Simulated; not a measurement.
# CW, PBE with spin-orbit coupling: a self-consistent calculation at fixed positions

Program: an electronic-structure code (development build), plane waves with its own PAW datasets. The cell is a crystal's, with a point defect. It was generated, and needn't be a real material.

## Input

Lengths are in Å, energies in eV and positions fractional. Keys for the starting density, mixing and convergence are left out.

```yaml
crystal:
  lattice:
    - [2.82097, 0.024197, 0.009827]
    - [-1.389529, 2.426362, -0.002525]
    - [0.009597, 0.002693, 2.780993]
  atoms:
    - { symbol: C, position: [0.006774, 0.00153, 0.983778] }
    - { symbol: W, position: [0.618567, 0.303958, 0.511187] }
kpoints:
  mp_grid: { grid: [7, 7, 6], shift: [0.5, 0.0, 0.5] }
magnetization:
  noncollinear: true
  spin_orbit: true
scf:
  occupations: { method: fermi_dirac }
hamiltonian:
  pseudopotentials: { kind: paw_fr }
  xc: pbe
basis:
  ecutwfc: 420
```

## Result

- Free energy: -10660.2064 eV per cell, -5330.1032 eV per atom (its zero depends on the PAW datasets)
- Energy extrapolated to zero smearing: -10660.2025 eV per cell
- Valence electrons: 18
- k-points at the start of the run: 147
- Spin: spinor wavefunctions, with every site's spin moment under 0.01 μB

Electrons near each atom are the smooth valence density's integral over a sphere (radii in Å: C 1.06, W 1.40). The spheres may overlap, only waves up to 11 Å⁻¹ are summed, and the values aren't ionic charges.

| Atom | Electrons |
|---|---|
| C 1 | 4.31 |
| W 2 | 13.39 |

Long-wave Fourier components of the smooth valence density, as its integral over the cell times exp(-iG·r), in electrons:

| h k l | d, Å | Re | Im |
|---|---|---|---|
| 0 0 1 | 2.781 | -4.50 | 0.72 |
| 1 0 0 | 2.460 | -2.29 | 3.70 |
| 0 1 0 | 2.438 | -0.03 | -5.27 |
| 1 -1 0 | 2.424 | -0.38 | -5.12 |
| 1 0 1 | 1.849 | 3.27 | -2.30 |
| 1 0 -1 | 1.836 | 3.49 | -2.16 |
| 0 1 1 | 1.835 | 2.29 | 3.04 |
| 1 -1 1 | 1.832 | 2.47 | 2.91 |
| 0 1 -1 | 1.832 | 1.85 | 2.94 |
| 1 -1 -1 | 1.823 | 2.02 | 2.82 |
| 1 1 0 | 1.419 | 1.68 | 0.64 |
| 2 -1 0 | 1.410 | 1.67 | 0.53 |
| 1 -2 0 | 1.398 | 1.80 | -0.10 |
| 0 0 2 | 1.391 | 1.68 | -0.10 |

This state isn't known to be the ground state.
